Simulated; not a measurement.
# YbNi2Si2, PBE: a self-consistent calculation at fixed positions

Program: an electronic-structure code (development build), plane waves with its own PAW datasets. The cell is a known structure type with other elements put in, then strained and with its atoms displaced. It was generated, and needn't be a real material.

## Input

Lengths are in Å, energies in eV and positions fractional. Keys for the starting density, mixing and convergence are left out.

```yaml
crystal:
  lattice:
    - [-0.022587, 4.033977, 0.022711]
    - [4.052363, -0.022587, -0.031362]
    - [2.051529, 1.979161, -4.731857]
  atoms:
    - { symbol: Yb, position: [0.032875, 0.000871, 0.014017] }
    - { symbol: Ni, position: [0.758035, 0.273973, 0.493525] }
    - { symbol: Ni, position: [0.205157, 0.77174, 0.51725] }
    - { symbol: Si, position: [0.423959, 0.428673, 0.232126] }
    - { symbol: Si, position: [0.586339, 0.635504, 0.71896] }
kpoints:
  mp_grid: { grid: [5, 5, 4], shift: [0.5, 0.0, 0.5] }
magnetization:
  spin_polarized: false
scf:
  occupations: { method: fermi_dirac, width: 0.1119 }
  lower_state_search: "off"
hamiltonian:
  pseudopotentials: { kind: paw }
  xc: pbe
basis:
  ecutwfc: 420
```

## Result

- Free energy: -26749.2944 eV per cell, -5349.8589 eV per atom (its zero depends on the PAW datasets)
- Energy extrapolated to zero smearing: -26749.1750 eV per cell
- Valence electrons: 68
- k-points at the start of the run: 50
- Spin: not polarised

Electrons near each atom are the smooth valence density's integral over a sphere (radii in Å: Yb 1.40, Ni 1.38, Si 1.40). The spheres may overlap, only waves up to 11 Å⁻¹ are summed, and the values aren't ionic charges.

| Atom | Electrons |
|---|---|
| Yb 1 | 22.06 |
| Ni 2 | 17.93 |
| Ni 3 | 17.92 |
| Si 4 | 3.57 |
| Si 5 | 3.84 |

Long-wave Fourier components of the smooth valence density, as its integral over the cell times exp(-iG·r), in electrons:

| h k l | d, Å | Re | Im |
|---|---|---|---|
| 0 0 1 | 4.727 | -12.0 | -0.71 |
| 0 1 1 | 3.745 | 14.3 | -1.27 |
| 1 0 0 | 3.725 | 19.8 | -3.12 |
| 0 1 0 | 3.704 | 15.4 | 0.51 |
| 1 0 1 | 3.695 | 13.3 | -5.77 |
| 1 -1 0 | 2.874 | -7.99 | -9.66 |
| 1 1 1 | 2.843 | -9.60 | -3.19 |
| 0 1 2 | 2.506 | 18.6 | -3.26 |
| 1 0 -1 | 2.497 | 9.12 | -2.69 |
| 1 -1 -1 | 2.477 | 37.2 | 5.27 |
| 1 0 2 | 2.470 | 14.6 | -5.10 |
| 0 1 -1 | 2.469 | 16.9 | 0.75 |
| 1 1 2 | 2.439 | 36.8 | -7.72 |
| 1 -1 1 | 2.436 | 36.9 | 1.32 |

This state isn't known to be the ground state.
